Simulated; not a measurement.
# ThN, a composed functional: a self-consistent calculation at fixed positions

Program: an electronic-structure code (development build), plane waves with its own PAW datasets. The cell is a known structure type with other elements put in, at an estimated volume. It was generated, and needn't be a real material.

## Input

Lengths are in Å, energies in eV and positions fractional. Keys for the starting density, mixing and convergence are left out.

```yaml
crystal:
  lattice:
    - [0.0, 2.535303, 2.535303]
    - [2.535303, 0.0, 2.535303]
    - [2.535303, 2.535303, 0.0]
  atoms:
    - { symbol: Th, position: [0.0, 0.0, 0.0] }
    - { symbol: "N", position: [0.5, 0.5, 0.5] }
kpoints:
  mp_grid: { grid: [6, 6, 6], shift: [0.0, 0.0, 0.0] }
magnetization:
  spin_polarized: false
scf:
  occupations: { method: fermi_dirac }
  lower_state_search: "off"
hamiltonian:
  pseudopotentials: { kind: paw }
  xc: { exchange: { rpw86: 0.29, rpbe: 0.71 }, correlation: pbe }
basis:
  ecutwfc: 420
```

## Result

- Free energy: -13663.9729 eV per cell, -6831.9865 eV per atom (its zero depends on the PAW datasets)
- Energy extrapolated to zero smearing: -13663.9657 eV per cell
- Valence electrons: 17
- k-points at the start of the run: 16
- Spin: not polarised

Electrons near each atom are the smooth valence density's integral over a sphere (radii in Å: Th 1.40, N 1.02). The spheres may overlap, only waves up to 11 Å⁻¹ are summed, and the values aren't ionic charges.

| Atom | Electrons |
|---|---|
| Th 1 | 8.75 |
| N 2 | 4.92 |

Long-wave Fourier components of the smooth valence density, as its integral over the cell times exp(-iG·r), in electrons:

| h k l | d, Å | Re | Im |
|---|---|---|---|
| 0 1 0 | 2.928 | 0.26 | 0.00 |
| 1 0 0 | 2.928 | 0.26 | 0.00 |
| 1 1 1 | 2.928 | 0.26 | 0.00 |
| 0 0 1 | 2.928 | 0.26 | 0.00 |
| 0 1 1 | 2.535 | 5.56 | 0.00 |
| 1 0 1 | 2.535 | 5.56 | 0.00 |
| 1 1 0 | 2.535 | 5.56 | 0.00 |
| 1 1 2 | 1.793 | 2.11 | 0.00 |
| 1 2 1 | 1.793 | 2.11 | 0.00 |
| 1 -1 0 | 1.793 | 2.11 | 0.00 |
| 2 1 1 | 1.793 | 2.11 | 0.00 |
| 0 1 -1 | 1.793 | 2.11 | 0.00 |
| 1 0 -1 | 1.793 | 2.11 | 0.00 |
| 0 2 1 | 1.529 | -1.19 | 0.00 |

This state isn't known to be the ground state.
